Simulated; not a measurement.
# Pt9Yb3, r2SCAN: a self-consistent calculation at fixed positions

Program: an electronic-structure code (development build), plane waves with its own PAW datasets. The cell is a slab in vacuum. It was generated, and needn't be a real material.

## Input

Lengths are in Å, energies in eV and positions fractional. Keys for the starting density, mixing and convergence are left out.

```yaml
crystal:
  lattice:
    - [4.049898, 0.0, 0.0]
    - [-0.02593, 5.63595, 0.0]
    - [0.0, 0.0, 24.13989784]
  atoms:
    - { symbol: Pt, position: [0.983822, 0.138541, 0.41143608] }
    - { symbol: Pt, position: [0.06479, 0.65493, 0.51949768] }
    - { symbol: Pt, position: [0.98236, 0.148954, 0.64788583] }
    - { symbol: Pt, position: [0.566743, 0.904726, 0.35511526] }
    - { symbol: Pt, position: [0.496514, 0.391365, 0.46568448] }
    - { symbol: Pt, position: [0.517384, 0.812884, 0.59784392] }
    - { symbol: Pt, position: [0.435911, 0.367819, 0.35211417] }
    - { symbol: Pt, position: [0.498548, 0.897323, 0.47174064] }
    - { symbol: Pt, position: [0.451616, 0.342619, 0.5801338] }
    - { symbol: Yb, position: [0.974452, 0.569126, 0.41342024] }
    - { symbol: Yb, position: [0.986804, 0.126017, 0.52599933] }
    - { symbol: Yb, position: [0.005246, 0.65321, 0.64543133] }
kpoints:
  mp_grid: { grid: [5, 3, 1], shift: [0.0, 0.0, 0.0] }
magnetization:
  spin_polarized: false
scf:
  occupations: { method: fermi_dirac }
  lower_state_search: standard
hamiltonian:
  pseudopotentials: { kind: paw }
  xc: r2scan
efield:
  axis: 3
  dipole_correction: true
basis:
  ecutwfc: 500
```

## Result

- Free energy: -154249.5464 eV per cell, -12854.1289 eV per atom (its zero depends on the PAW datasets)
- Energy extrapolated to zero smearing: -154249.1593 eV per cell
- Valence electrons: 234
- k-points at the start of the run: 8
- Spin: not polarised

Electrons near each atom are the smooth valence density's integral over a sphere (radii in Å: Pt 1.40, Yb 1.40). The spheres may overlap, only waves up to 11 Å⁻¹ are summed, and the values aren't ionic charges.

| Atom | Electrons |
|---|---|
| Pt 1 | 17.26 |
| Pt 2 | 17.27 |
| Pt 3 | 16.92 |
| Pt 4 | 16.90 |
| Pt 5 | 17.30 |
| Pt 6 | 17.19 |
| Pt 7 | 16.99 |
| Pt 8 | 17.19 |
| Pt 9 | 17.10 |
| Yb 10 | 22.65 |
| Yb 11 | 22.45 |
| Yb 12 | 22.37 |

Long-wave Fourier components of the smooth valence density, as the integral over the cell of the density times exp(-iG·r), in electrons:

| h k l | d, Å | Re | Im |
|---|---|---|---|
| 0 0 1 | 24.140 | -189 | 0.98 |
| 0 0 2 | 12.070 | 84.6 | 1.04 |
| 0 0 3 | 8.047 | 10.8 | -6.06 |
| 0 0 4 | 6.035 | -46.8 | 10.7 |
| 0 1 0 | 5.636 | -5.63 | -2.28 |
| 0 1 1 | 5.488 | -4.66 | 4.93 |
| 0 1 -1 | 5.488 | 13.2 | 1.03 |
| 0 1 2 | 5.107 | 10.7 | -9.41 |
| 0 1 -2 | 5.107 | -11.8 | -0.18 |
| 0 0 5 | 4.828 | 24.1 | -10.7 |
| 0 1 3 | 4.616 | -9.62 | 14.5 |
| 0 1 -3 | 4.616 | 0.35 | -1.39 |
| 0 1 4 | 4.119 | 3.74 | -16.9 |
| 0 1 -4 | 4.119 | 15.6 | 4.41 |

This state isn't known to be the ground state.
